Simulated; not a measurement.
# Zn2Nd4S8, r2SCAN: a self-consistent calculation at fixed positions

Program: an electronic-structure code (development build), plane waves with its own PAW datasets. The cell is a known structure type with other elements put in, then strained and with its atoms displaced. It was generated, and needn't be a real material.

## Input

Lengths are in Å, energies in eV and positions fractional. Keys for the starting density, mixing and convergence are left out.

```yaml
crystal:
  lattice:
    - [0.082621, 5.422544, 5.527704]
    - [5.537534, 0.001021, 5.609304]
    - [5.537534, 5.504144, 0.001021]
  atoms:
    - { symbol: Zn, position: [0.98455, 0.975866, 0.013913] }
    - { symbol: Zn, position: [0.233947, 0.247412, 0.276264] }
    - { symbol: Nd, position: [0.630133, 0.633263, 0.622952] }
    - { symbol: Nd, position: [0.134018, 0.644466, 0.620992] }
    - { symbol: Nd, position: [0.641828, 0.621995, 0.108812] }
    - { symbol: Nd, position: [0.626056, 0.118707, 0.639963] }
    - { symbol: S, position: [0.370729, 0.383011, 0.389277] }
    - { symbol: S, position: [0.405472, 0.855677, 0.869764] }
    - { symbol: S, position: [0.381991, 0.396317, 0.851473] }
    - { symbol: S, position: [0.868045, 0.419556, 0.858859] }
    - { symbol: S, position: [0.838095, 0.396826, 0.377897] }
    - { symbol: S, position: [0.876969, 0.845174, 0.856414] }
    - { symbol: S, position: [0.38035, 0.829711, 0.39492] }
    - { symbol: S, position: [0.847078, 0.873089, 0.412417] }
kpoints:
  mp_grid: { grid: [3, 3, 3], shift: [0.5, 0.0, 0.0] }
magnetization:
  spin_polarized: false
scf:
  occupations: { method: fermi_dirac, width: 0.0106 }
  lower_state_search: standard
hamiltonian:
  pseudopotentials: { kind: paw }
  xc: r2scan
basis:
  ecutwfc: 500
```

## Result

- Free energy: -43288.4548 eV per cell, -3092.0325 eV per atom (its zero depends on the PAW datasets)
- Energy extrapolated to zero smearing: -43288.4441 eV per cell
- Valence electrons: 128
- k-points at the start of the run: 14
- Spin: not polarised

Electrons near each atom are the smooth valence density's integral over a sphere (radii in Å: Zn 1.40, Nd 1.40, S 1.32). The spheres may overlap, only waves up to 11 Å⁻¹ are summed, and the values aren't ionic charges.

| Atom | Electrons |
|---|---|
| Zn 1 | 10.84 |
| Zn 2 | 10.90 |
| Nd 3 | 11.75 |
| Nd 4 | 11.85 |
| Nd 5 | 11.76 |
| Nd 6 | 11.66 |
| S 7 | 5.40 |
| S 8 | 5.49 |
| S 9 | 5.44 |
| S 10 | 5.50 |
| S 11 | 5.51 |
| S 12 | 5.66 |
| S 13 | 5.56 |
| S 14 | 5.51 |

Long-wave Fourier components of the smooth valence density, as its integral over the cell times exp(-iG·r), in electrons:

| h k l | d, Å | Re | Im |
|---|---|---|---|
| 1 1 1 | 6.393 | -8.60 | -5.57 |
| 0 0 1 | 6.392 | -8.94 | 9.04 |
| 0 1 0 | 6.390 | -8.08 | 12.8 |
| 1 0 0 | 6.266 | -6.02 | 9.34 |
| 1 1 0 | 5.567 | -1.14 | 1.34 |
| 0 1 1 | 5.495 | -4.00 | 2.00 |
| 1 0 1 | 5.462 | -0.55 | 0.88 |
| 1 2 1 | 3.941 | 19.2 | -0.08 |
| 0 1 -1 | 3.928 | 19.3 | 2.01 |
| 1 1 2 | 3.904 | 19.1 | -4.34 |
| 1 0 -1 | 3.882 | 19.0 | 6.26 |
| 2 1 1 | 3.870 | 19.0 | 3.40 |
| 1 -1 0 | 3.845 | 19.3 | -0.47 |
| 1 2 0 | 3.370 | 17.2 | 24.2 |

This state isn't known to be the ground state.
